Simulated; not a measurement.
# P2SrIr2, PBE: a self-consistent calculation at fixed positions

Program: an electronic-structure code (development build), plane waves with its own PAW datasets. The cell is a known structure type with other elements put in, then strained and with its atoms displaced. It was generated, and needn't be a real material.

## Input

Lengths are in Å, energies in eV and positions fractional. Keys for the starting density, mixing and convergence are left out.

```yaml
crystal:
  lattice:
    - [-0.018473, 3.95824, -0.020808]
    - [3.873302, -0.018473, -0.084437]
    - [2.056607, 2.001721, -6.076126]
  atoms:
    - { symbol: P, position: [0.412317, 0.387802, 0.31959] }
    - { symbol: P, position: [0.667066, 0.626734, 0.713626] }
    - { symbol: Sr, position: [0.945405, 0.960521, 0.025849] }
    - { symbol: Ir, position: [0.842033, 0.286572, 0.454944] }
    - { symbol: Ir, position: [0.269677, 0.827457, 0.501581] }
kpoints:
  mp_grid: { grid: [5, 5, 3], shift: [0.5, 0.5, 0.5] }
magnetization:
  spin_polarized: false
scf:
  occupations: { method: fermi_dirac, width: 0.0111 }
  lower_state_search: "off"
hamiltonian:
  pseudopotentials: { kind: paw }
  xc: pbe
basis:
  ecutwfc: 420
```

## Result

- Free energy: -28927.9719 eV per cell, -5785.5944 eV per atom (its zero depends on the PAW datasets)
- Energy extrapolated to zero smearing: -28927.9706 eV per cell
- Valence electrons: 54
- k-points at the start of the run: 38
- Spin: not polarised

Electrons near each atom are the smooth valence density's integral over a sphere (radii in Å: P 1.39, Sr 1.40, Ir 1.40). The spheres may overlap, only waves up to 11 Å⁻¹ are summed, and the values aren't ionic charges.

| Atom | Electrons |
|---|---|
| P 1 | 6.25 |
| P 2 | 4.90 |
| Sr 3 | 8.11 |
| Ir 4 | 16.68 |
| Ir 5 | 16.63 |

Long-wave Fourier components of the smooth valence density, as the integral over the cell of the density times exp(-iG·r), in electrons:

| h k l | d, Å | Re | Im |
|---|---|---|---|
| 0 0 1 | 6.019 | -23.6 | -5.02 |
| 1 0 1 | 3.772 | 1.60 | 2.33 |
| 1 0 0 | 3.748 | 6.97 | 1.04 |
| 0 1 1 | 3.732 | -2.66 | 2.32 |
| 0 1 0 | 3.639 | 4.59 | 0.51 |
| 0 0 2 | 3.010 | 19.8 | 4.32 |
| 0 1 2 | 2.848 | 15.1 | -1.79 |
| 1 0 2 | 2.833 | 5.77 | -1.20 |
| 1 0 -1 | 2.803 | 0.31 | 4.89 |
| 1 -1 0 | 2.781 | -10.2 | -0.39 |
| 1 1 1 | 2.754 | -9.01 | 10.6 |
| 0 1 -1 | 2.727 | 6.37 | 1.62 |
| 1 -1 -1 | 2.547 | 17.2 | -0.78 |
| 1 1 2 | 2.541 | 17.0 | -5.25 |

This state isn't known to be the ground state.
